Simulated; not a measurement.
# Cl6K2Pd, PBE +U: a self-consistent calculation at fixed positions

Program: an electronic-structure code (development build), plane waves with its own PAW datasets. The cell matches entry 2107185 of the Crystallography Open Database, at 0.988 times its volume per atom.

## Input

Lengths are in Å, energies in eV and positions fractional. Keys for the starting density, mixing and convergence are left out.

```yaml
crystal:
  lattice:
    - [0.0, 4.7998372, 4.7998372]
    - [4.7998372, 0.0, 4.7998372]
    - [4.7998372, 4.7998372, 0.0]
  atoms:
    - { symbol: Cl, position: [0.76037, 0.23963, 0.23963] }
    - { symbol: Cl, position: [0.23963, 0.76037, 0.23963] }
    - { symbol: Cl, position: [0.23963, 0.76037, 0.76037] }
    - { symbol: Cl, position: [0.76037, 0.23963, 0.76037] }
    - { symbol: Cl, position: [0.23963, 0.23963, 0.76037] }
    - { symbol: Cl, position: [0.76037, 0.76037, 0.23963] }
    - { symbol: K, position: [0.25, 0.25, 0.25] }
    - { symbol: K, position: [0.75, 0.75, 0.75] }
    - { symbol: Pd, position: [0.0, 0.0, 0.0] }
kpoints:
  mp_grid: { grid: [3, 3, 3], shift: [0.0, 0.0, 0.0] }
magnetization:
  spin_polarized: true
scf:
  occupations: { method: gaussian, width: 0.0123 }
hamiltonian:
  pseudopotentials: { kind: paw }
  xc: pbe
  hubbard:
    projectors: all-electron-ortho-atomic
    sites: [{ species: Pd, l: d, u_eff: 2.81 }]
basis:
  ecutwfc: 420
```

## Result

- Free energy: -16534.3929 eV per cell, -1837.1548 eV per atom (its zero depends on the PAW datasets)
- Energy extrapolated to zero smearing: -16534.3929 eV per cell
- Valence electrons: 78
- k-points at the start of the run: 4
- Spin: collinear, with every site's spin moment under 0.01 μB

Electrons near each atom are the smooth valence density's integral over a sphere (radii in Å: Cl 1.28, K 1.40, Pd 1.40). The spheres may overlap, only waves up to 11 Å⁻¹ are summed, and the values aren't ionic charges.

| Atom | Electrons |
|---|---|
| Cl 1 | 6.22 |
| Cl 2 | 6.22 |
| Cl 3 | 6.22 |
| Cl 4 | 6.22 |
| Cl 5 | 6.22 |
| Cl 6 | 6.22 |
| K 7 | 7.81 |
| K 8 | 7.81 |
| Pd 9 | 17.65 |

Eigenvalues of the Hubbard occupation matrices (spin up; spin down):

- Pd 9 4d: 0.67 0.67 0.99 0.99 0.99; 0.67 0.67 0.99 0.99 0.99

Long-wave Fourier components of the smooth valence density, as its integral over the cell times exp(-iG·r), in electrons:

| h k l | d, Å | Re | Im |
|---|---|---|---|
| 0 0 1 | 5.542 | 17.7 | 0.00 |
| 0 1 0 | 5.542 | 17.7 | 0.00 |
| 1 0 0 | 5.542 | 17.7 | 0.00 |
| 1 1 1 | 5.542 | 17.7 | 0.00 |
| 0 1 1 | 4.800 | 11.9 | 0.00 |
| 1 0 1 | 4.800 | 11.9 | 0.00 |
| 1 1 0 | 4.800 | 11.9 | 0.00 |
| 0 1 -1 | 3.394 | 15.5 | 0.00 |
| 1 0 -1 | 3.394 | 15.5 | 0.00 |
| 1 1 2 | 3.394 | 15.5 | 0.00 |
| 1 2 1 | 3.394 | 15.5 | 0.00 |
| 1 -1 0 | 3.394 | 15.5 | 0.00 |
| 2 1 1 | 3.394 | 15.5 | 0.00 |
| 0 1 2 | 2.894 | 10.7 | 0.00 |

This state isn't known to be the ground state.
